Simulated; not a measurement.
# I6Y2, a composed functional: a self-consistent calculation at fixed positions

Program: an electronic-structure code (development build), plane waves with its own PAW datasets. The cell is strained, with displaced atoms. It was generated, and needn't be a real material.

## Input

Lengths are in Å, energies in eV and positions fractional. Keys for the starting density, mixing and convergence are left out.

```yaml
crystal:
  lattice:
    - [7.730155, 0.113803, 0.119296]
    - [-3.766521, 6.652422, -0.151542]
    - [-3.721317, 2.080891, 6.965935]
  atoms:
    - { symbol: I, position: [0.111967, 0.580821, 0.251345] }
    - { symbol: I, position: [0.413044, 0.230682, 0.230731] }
    - { symbol: I, position: [0.760551, 0.920854, 0.235704] }
    - { symbol: I, position: [0.916337, 0.418083, 0.758955] }
    - { symbol: I, position: [0.599978, 0.740155, 0.758024] }
    - { symbol: I, position: [0.260078, 0.078237, 0.733226] }
    - { symbol: "Y", position: [0.163313, 0.808271, 0.50997] }
    - { symbol: "Y", position: [0.838878, 0.159967, 0.515293] }
kpoints:
  mp_grid: { grid: [3, 3, 3], shift: [0.5, 0.0, 0.0] }
magnetization:
  spin_polarized: false
scf:
  occupations: { method: fermi_dirac }
  lower_state_search: "off"
hamiltonian:
  pseudopotentials: { kind: paw }
  xc: { exchange: r2scan, correlation: pbesol }
basis:
  ecutwfc: 500
```

## Result

- Free energy: -52972.9963 eV per cell, -6621.6245 eV per atom (its zero depends on the PAW datasets)
- Energy extrapolated to zero smearing: -52972.9963 eV per cell
- Valence electrons: 124
- k-points at the start of the run: 14
- Spin: not polarised

Electrons near each atom are the smooth valence density's integral over a sphere (radii in Å: I 1.40, Y 1.40). The spheres may overlap, only waves up to 11 Å⁻¹ are summed, and the values aren't ionic charges.

| Atom | Electrons |
|---|---|
| I 1 | 15.10 |
| I 2 | 15.09 |
| I 3 | 15.10 |
| I 4 | 15.13 |
| I 5 | 15.10 |
| I 6 | 15.14 |
| Y 7 | 8.60 |
| Y 8 | 8.55 |

Long-wave Fourier components of the smooth valence density, as the integral over the cell of the density times exp(-iG·r), in electrons:

| h k l | d, Å | Re | Im |
|---|---|---|---|
| 0 0 1 | 7.052 | -14.9 | 1.33 |
| 1 0 0 | 6.484 | 8.60 | -1.24 |
| 0 1 0 | 6.445 | 8.94 | 0.89 |
| 1 -1 -1 | 6.235 | 5.73 | -0.12 |
| 1 -1 0 | 5.711 | -8.30 | 0.60 |
| 1 0 -1 | 5.675 | -5.81 | 2.05 |
| 0 1 1 | 5.592 | -8.60 | -2.82 |
| 0 1 -1 | 4.211 | -6.00 | 0.95 |
| 1 0 1 | 4.198 | -11.9 | 3.33 |
| 1 -1 -2 | 4.049 | -2.97 | 3.79 |
| 1 1 0 | 3.920 | -23.3 | 2.13 |
| 2 -1 -1 | 3.862 | -26.1 | 7.11 |
| 1 -2 -1 | 3.820 | -19.7 | 3.84 |
| 1 -1 1 | 3.632 | 9.81 | 1.02 |

This state isn't known to be the ground state.
